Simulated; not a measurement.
# Ge6Mn5Sc, PBE: a self-consistent calculation at fixed positions

Program: an electronic-structure code (development build), plane waves with its own PAW datasets. The cell is a crystal's, with a point defect. It was generated, and needn't be a real material.

## Input

Lengths are in Å, energies in eV and positions fractional. Keys for the starting density, mixing and convergence are left out.

```yaml
crystal:
  lattice:
    - [5.145342, -0.004114, -0.009092]
    - [-2.576234, 4.488464, 0.034912]
    - [-0.014228, 0.054869, 8.135161]
  atoms:
    - { symbol: Ge, position: [0.01593, 0.975151, 0.135581] }
    - { symbol: Ge, position: [0.052663, 0.026765, 0.825658] }
    - { symbol: Mn, position: [0.470009, 0.973535, 0.247116] }
    - { symbol: Mn, position: [0.461501, 0.516738, 0.243892] }
    - { symbol: Mn, position: [0.034263, 0.510776, 0.272042] }
    - { symbol: Mn, position: [0.037011, 0.580835, 0.730769] }
    - { symbol: Mn, position: [0.527184, 0.006496, 0.731898] }
    - { symbol: Sc, position: [0.009091, 0.986902, 0.489504] }
    - { symbol: Ge, position: [0.319671, 0.678411, 0.03116] }
    - { symbol: Ge, position: [0.601349, 0.180616, 0.004807] }
    - { symbol: Ge, position: [0.422594, 0.687712, 0.50291] }
    - { symbol: Ge, position: [0.579772, 0.237611, 0.470271] }
kpoints:
  mp_grid: { grid: [4, 4, 3], shift: [0.5, 0.0, 0.5] }
magnetization:
  spin_polarized: false
scf:
  occupations: { method: fermi_dirac }
  lower_state_search: "off"
hamiltonian:
  pseudopotentials: { kind: paw }
  xc: pbe
basis:
  ecutwfc: 420
```

## Result

- Free energy: -47396.3643 eV per cell, -3949.6970 eV per atom (its zero depends on the PAW datasets)
- Energy extrapolated to zero smearing: -47396.1028 eV per cell
- Valence electrons: 170
- k-points at the start of the run: 24
- Spin: not polarised

Electrons near each atom are the smooth valence density's integral over a sphere (radii in Å: Ge 1.40, Mn 1.40, Sc 1.40). The spheres may overlap, only waves up to 11 Å⁻¹ are summed, and the values aren't ionic charges.

| Atom | Electrons |
|---|---|
| Ge 1 | 13.01 |
| Ge 2 | 13.00 |
| Mn 3 | 15.63 |
| Mn 4 | 15.17 |
| Mn 5 | 14.93 |
| Mn 6 | 14.43 |
| Mn 7 | 14.80 |
| Sc 8 | 9.69 |
| Ge 9 | 13.58 |
| Ge 10 | 13.30 |
| Ge 11 | 13.38 |
| Ge 12 | 13.48 |

Long-wave Fourier components of the smooth valence density, as its integral over the cell times exp(-iG·r), in electrons:

| h k l | d, Å | Re | Im |
|---|---|---|---|
| 0 0 1 | 8.135 | 0.16 | -18.2 |
| 0 1 0 | 4.486 | 16.4 | 9.58 |
| 1 -1 0 | 4.466 | -31.8 | 3.38 |
| 1 0 0 | 4.460 | -16.4 | -17.7 |
| 0 0 2 | 4.067 | -16.8 | -5.93 |
| 0 1 1 | 3.951 | 10.2 | 14.3 |
| 1 -1 -1 | 3.931 | -6.83 | 6.56 |
| 1 0 1 | 3.917 | 2.48 | 10.0 |
| 0 1 -1 | 3.906 | 7.90 | -15.5 |
| 1 0 -1 | 3.905 | 13.1 | -19.8 |
| 1 -1 1 | 3.899 | 5.78 | -6.95 |
| 0 1 2 | 3.034 | 16.0 | -9.37 |
| 1 -1 -2 | 3.022 | 5.51 | -0.48 |
| 1 0 2 | 3.011 | -20.6 | 8.27 |

This state isn't known to be the ground state.
